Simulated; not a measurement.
# Nd2Cr2Bi2O2, a composed functional +U: a self-consistent calculation at fixed positions

Program: an electronic-structure code (development build), plane waves with its own PAW datasets. The cell is a known structure type with other elements put in, at an estimated volume. It was generated, and needn't be a real material.

## Input

Lengths are in Å, energies in eV and positions fractional. Keys for the starting density, mixing and convergence are left out.

```yaml
crystal:
  lattice:
    - [4.168882, 0.0, 0.0]
    - [0.0, 4.168882, 0.0]
    - [0.0, 0.0, 9.320654]
  symmetry: { detect: false, time_reversal: true }
  atoms:
    - { symbol: Nd, position: [0.25, 0.25, 0.1346] }
    - { symbol: Nd, position: [0.75, 0.75, 0.8654] }
    - { symbol: Cr, position: [0.75, 0.25, 0.5] }
    - { symbol: Cr, position: [0.25, 0.75, 0.5] }
    - { symbol: Bi, position: [0.25, 0.25, 0.6688] }
    - { symbol: Bi, position: [0.75, 0.75, 0.3312] }
    - { symbol: O, position: [0.75, 0.25, 0.0] }
    - { symbol: O, position: [0.25, 0.75, 0.0] }
kpoints:
  mp_grid: { grid: [4, 4, 2], shift: [0.0, 0.0, 0.0] }
magnetization:
  spin_polarized: false
scf:
  occupations: { method: fermi_dirac }
hamiltonian:
  pseudopotentials: { kind: paw }
  xc: { exchange: r2scan, correlation: pbesol }
  hubbard:
    projectors: all-electron-ortho-atomic
    sites:
      - { species: Cr, l: d, u_eff: 1.54 }
      - { species: Nd, l: f, u_eff: 6.03 }
basis:
  ecutwfc: 500
```

## Result

- Free energy: -47467.2751 eV per cell, -5933.4094 eV per atom (its zero depends on the PAW datasets)
- Energy extrapolated to zero smearing: -47467.1362 eV per cell
- Valence electrons: 98
- k-points at the start of the run: 20
- Spin: not polarised

Electrons near each atom are the smooth valence density's integral over a sphere (radii in Å: Nd 1.40, Cr 1.40, Bi 1.40, O 0.95). The spheres may overlap, only waves up to 11 Å⁻¹ are summed, and the values aren't ionic charges.

| Atom | Electrons |
|---|---|
| Nd 1 | 11.46 |
| Nd 2 | 11.46 |
| Cr 3 | 13.42 |
| Cr 4 | 13.42 |
| Bi 5 | 13.23 |
| Bi 6 | 13.23 |
| O 7 | 5.70 |
| O 8 | 5.70 |

Eigenvalues of the Hubbard occupation matrices (for one spin):

- Nd 1 4f: 0.01 0.01 0.01 0.01 0.01 0.64 0.99
- Nd 2 4f: 0.01 0.01 0.01 0.01 0.01 0.64 0.99
- Cr 3 3d: 0.21 0.25 0.70 0.71 0.76
- Cr 4 3d: 0.21 0.25 0.69 0.71 0.75

Long-wave Fourier components of the smooth valence density, as its integral over the cell times exp(-iG·r), in electrons:

| h k l | d, Å | Re | Im |
|---|---|---|---|
| 0 0 1 | 9.321 | -11.6 | 0.00 |
| 0 0 2 | 4.660 | 20.2 | 0.00 |
| 0 1 1 | 3.806 | 4.67 | 0.00 |
| 0 1 -1 | 3.806 | -4.65 | -0.02 |
| 1 0 1 | 3.806 | 4.76 | 0.02 |
| 1 0 -1 | 3.806 | -4.77 | 0.00 |
| 0 1 2 | 3.107 | -27.6 | 0.00 |
| 0 1 -2 | 3.107 | 27.6 | 0.00 |
| 1 0 2 | 3.107 | -27.7 | 0.00 |
| 1 0 -2 | 3.107 | 27.7 | 0.01 |
| 0 0 3 | 3.107 | -4.59 | 0.00 |
| 1 1 0 | 2.948 | -0.70 | -0.01 |
| 1 -1 0 | 2.948 | 0.71 | 0.00 |
| 1 1 1 | 2.811 | -9.97 | -0.01 |

This state isn't known to be the ground state.
